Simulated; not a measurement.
# Ir4Th2, PBE: a self-consistent calculation at fixed positions

Program: an electronic-structure code (development build), plane waves with its own PAW datasets. The cell matches entry 1538761 of the Crystallography Open Database, at 1.047 times its volume per atom.

## Input

Lengths are in Å, energies in eV and positions fractional. Keys for the starting density, mixing and convergence are left out.

```yaml
crystal:
  lattice:
    - [0.0, 3.87995, 3.87995]
    - [3.87995, 0.0, 3.87995]
    - [3.87995, 3.87995, 0.0]
  atoms:
    - { symbol: Ir, position: [0.625, 0.625, 0.625] }
    - { symbol: Ir, position: [0.125, 0.625, 0.625] }
    - { symbol: Ir, position: [0.625, 0.625, 0.125] }
    - { symbol: Ir, position: [0.625, 0.125, 0.625] }
    - { symbol: Th, position: [0.0, 0.0, 0.0] }
    - { symbol: Th, position: [0.25, 0.25, 0.25] }
kpoints:
  mp_grid: { grid: [4, 4, 4], shift: [0.0, 0.0, 0.0] }
magnetization:
  spin_polarized: false
scf:
  occupations: { method: fermi_dirac, width: 0.0406 }
  lower_state_search: "off"
hamiltonian:
  pseudopotentials: { kind: paw }
  xc: pbe
basis:
  ecutwfc: 420
```

## Result

- Free energy: -74213.3688 eV per cell, -12368.8948 eV per atom (its zero depends on the PAW datasets)
- Energy extrapolated to zero smearing: -74213.3447 eV per cell
- Valence electrons: 92
- k-points at the start of the run: 8
- Spin: not polarised

Electrons near each atom are the smooth valence density's integral over a sphere (radii in Å: Ir 1.40, Th 1.40). The spheres may overlap, only waves up to 11 Å⁻¹ are summed, and the values aren't ionic charges.

| Atom | Electrons |
|---|---|
| Ir 1 | 16.05 |
| Ir 2 | 16.05 |
| Ir 3 | 16.05 |
| Ir 4 | 16.05 |
| Th 5 | 8.65 |
| Th 6 | 8.65 |

Long-wave Fourier components of the smooth valence density, as its integral over the cell times exp(-iG·r), in electrons:

| h k l | d, Å | Re | Im |
|---|---|---|---|
| 0 0 1 | 4.480 | -11.8 | 11.8 |
| 0 1 0 | 4.480 | -11.8 | 11.8 |
| 1 0 0 | 4.480 | -11.8 | 11.8 |
| 1 1 1 | 4.480 | -11.8 | -11.8 |
| 0 1 -1 | 2.744 | 6.06 | 0.00 |
| 1 0 -1 | 2.744 | 6.06 | 0.00 |
| 1 1 2 | 2.744 | 6.06 | 0.00 |
| 1 2 1 | 2.744 | 6.06 | 0.00 |
| 1 -1 0 | 2.744 | 6.06 | 0.00 |
| 2 1 1 | 2.744 | 6.06 | 0.00 |
| 0 1 2 | 2.340 | 12.4 | 12.4 |
| 0 2 1 | 2.340 | 12.4 | 12.4 |
| 1 0 2 | 2.340 | 12.4 | 12.4 |
| 1 1 -1 | 2.340 | 12.4 | -12.4 |

This state isn't known to be the ground state.
